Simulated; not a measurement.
# Co2In2Ti2, PBE: a self-consistent calculation at fixed positions

Program: an electronic-structure code (development build), plane waves with its own PAW datasets. The cell is a known structure type with other elements put in, at an estimated volume. It was generated, and needn't be a real material.

## Input

Lengths are in Å, energies in eV and positions fractional. Keys for the starting density, mixing and convergence are left out.

```yaml
crystal:
  lattice:
    - [5.000126, 0.0, 0.0]
    - [0.0, 4.81779, 0.0]
    - [0.0, 0.0, 8.43323]
  atoms:
    - { symbol: Co, position: [0.0, 0.0, 0.5498], spin: 3, spin_axis: [1.0, 0.0, 0.0] }
    - { symbol: Co, position: [0.5, 0.5, 0.4502], spin: 3, spin_axis: [-0.5, 0.86602, 0.0] }
    - { symbol: In, position: [0.0, 0.0, 0.0127] }
    - { symbol: In, position: [0.5, 0.5, 0.9873] }
    - { symbol: Ti, position: [0.0, 0.5, 0.2725], spin: 1, spin_axis: [-0.49999, -0.86603, 0.0] }
    - { symbol: Ti, position: [0.5, 0.0, 0.7275], spin: 1, spin_axis: [1.0, 1.0e-05, 0.0] }
kpoints:
  mp_grid: { grid: [4, 4, 2], shift: [0.0, 0.0, 0.5] }
magnetization:
  noncollinear: true
  spin_orbit: false
scf:
  occupations: { method: fermi_dirac }
hamiltonian:
  pseudopotentials: { kind: paw }
  xc: pbe
basis:
  ecutwfc: 420
```

## Result

- Free energy: -26438.9385 eV per cell, -4406.4897 eV per atom (its zero depends on the PAW datasets)
- Energy extrapolated to zero smearing: -26438.7851 eV per cell
- Valence electrons: 84
- k-points at the start of the run: 9
- Spin: spinor wavefunctions
- Total spin moment of the cell: about (-0.2, -0.4, 0.0) μB

Electrons near each atom are the smooth valence density's integral over a sphere (radii in Å: Co 1.39, In 1.40, Ti 1.40). The spheres may overlap, only waves up to 11 Å⁻¹ are summed, and the values aren't ionic charges. The spin moments are the program's own, under a smooth weight round each atom that overlaps its neighbours', so an atom can show some of a neighbour's spin and they needn't add up to the total.

| Atom | Electrons | Spin moment (x, y, z), μB |
|---|---|---|
| Co 1 | 15.85 | 1.00, 1.68, 0.00 |
| Co 2 | 15.85 | 1.00, 1.68, 0.00 |
| In 3 | 11.28 | -0.02, -0.03, 0.00 |
| In 4 | 11.28 | -0.02, -0.03, 0.00 |
| Ti 5 | 10.38 | -0.70, -1.19, 0.00 |
| Ti 6 | 10.38 | -0.70, -1.19, 0.00 |

Long-wave Fourier components of the smooth valence density, as its integral over the cell times exp(-iG·r), in electrons:

| h k l | d, Å | Re | Im |
|---|---|---|---|
| 0 0 1 | 8.433 | -10.2 | 0.00 |
| 1 0 1 | 4.301 | 0.00 | -10.4 |
| 1 0 -1 | 4.301 | 0.00 | 10.4 |
| 0 0 2 | 4.217 | 24.9 | 0.00 |
| 0 1 1 | 4.183 | 0.00 | 24.9 |
| 0 1 -1 | 4.183 | 0.00 | -24.9 |
| 1 1 0 | 3.469 | 27.5 | 0.00 |
| 1 -1 0 | 3.469 | 27.5 | 0.00 |
| 1 0 2 | 3.223 | 0.00 | -13.5 |
| 1 0 -2 | 3.223 | 0.00 | 13.5 |
| 1 1 1 | 3.208 | -6.55 | 0.00 |
| 1 1 -1 | 3.208 | -6.55 | 0.00 |
| 1 -1 1 | 3.208 | -6.55 | 0.00 |
| 1 -1 -1 | 3.208 | -6.55 | 0.00 |

This state isn't known to be the ground state.
